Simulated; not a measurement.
# HoPb, PBE: a self-consistent calculation at fixed positions

Program: an electronic-structure code (development build), plane waves with its own PAW datasets. The cell is a known structure type with other elements put in, then strained and with its atoms displaced. It was generated, and needn't be a real material.

## Input

Lengths are in Å, energies in eV and positions fractional. Keys for the starting density, mixing and convergence are left out.

```yaml
crystal:
  lattice:
    - [3.574869, -0.005101, 0.066764]
    - [-0.005101, 3.549426, -0.068875]
    - [0.066764, -0.068875, 3.689662]
  atoms:
    - { symbol: Ho, position: [0.003104, 0.983778, 0.016354] }
    - { symbol: Pb, position: [0.508078, 0.501522, 0.454302] }
kpoints:
  mp_grid: { grid: [5, 5, 5], shift: [0.0, 0.5, 0.5] }
magnetization:
  spin_polarized: false
scf:
  occupations: { method: fermi_dirac }
  lower_state_search: "off"
hamiltonian:
  pseudopotentials: { kind: paw }
  xc: pbe
basis:
  ecutwfc: 420
```

## Result

- Free energy: -23223.8231 eV per cell, -11611.9115 eV per atom (its zero depends on the PAW datasets)
- Energy extrapolated to zero smearing: -23223.4994 eV per cell
- Valence electrons: 35
- k-points at the start of the run: 63
- Spin: not polarised

Electrons near each atom are the smooth valence density's integral over a sphere (radii in Å: Ho 1.40, Pb 1.40). The spheres may overlap, only waves up to 11 Å⁻¹ are summed, and the values aren't ionic charges.

| Atom | Electrons |
|---|---|
| Ho 1 | 19.14 |
| Pb 2 | 12.32 |

Long-wave Fourier components of the smooth valence density, as its integral over the cell times exp(-iG·r), in electrons:

| h k l | d, Å | Re | Im |
|---|---|---|---|
| 0 0 1 | 3.686 | 6.60 | -4.19 |
| 1 0 0 | 3.573 | 6.29 | 0.16 |
| 0 1 0 | 3.547 | 6.18 | 1.63 |
| 1 0 1 | 2.614 | 18.4 | -0.01 |
| 0 1 -1 | 2.606 | 18.1 | 0.63 |
| 1 -1 0 | 2.520 | 17.9 | -1.70 |
| 1 0 -1 | 2.520 | 17.6 | -1.01 |
| 1 1 0 | 2.515 | 17.9 | 0.61 |
| 0 1 1 | 2.509 | 17.6 | 1.64 |
| 1 -1 1 | 2.133 | 5.39 | -3.41 |
| 1 1 -1 | 2.079 | 5.54 | 3.35 |
| 1 1 1 | 2.076 | 5.55 | -1.20 |
| 1 -1 -1 | 2.031 | 5.60 | 1.20 |
| 0 0 2 | 1.843 | 11.3 | 0.21 |

This state isn't known to be the ground state.
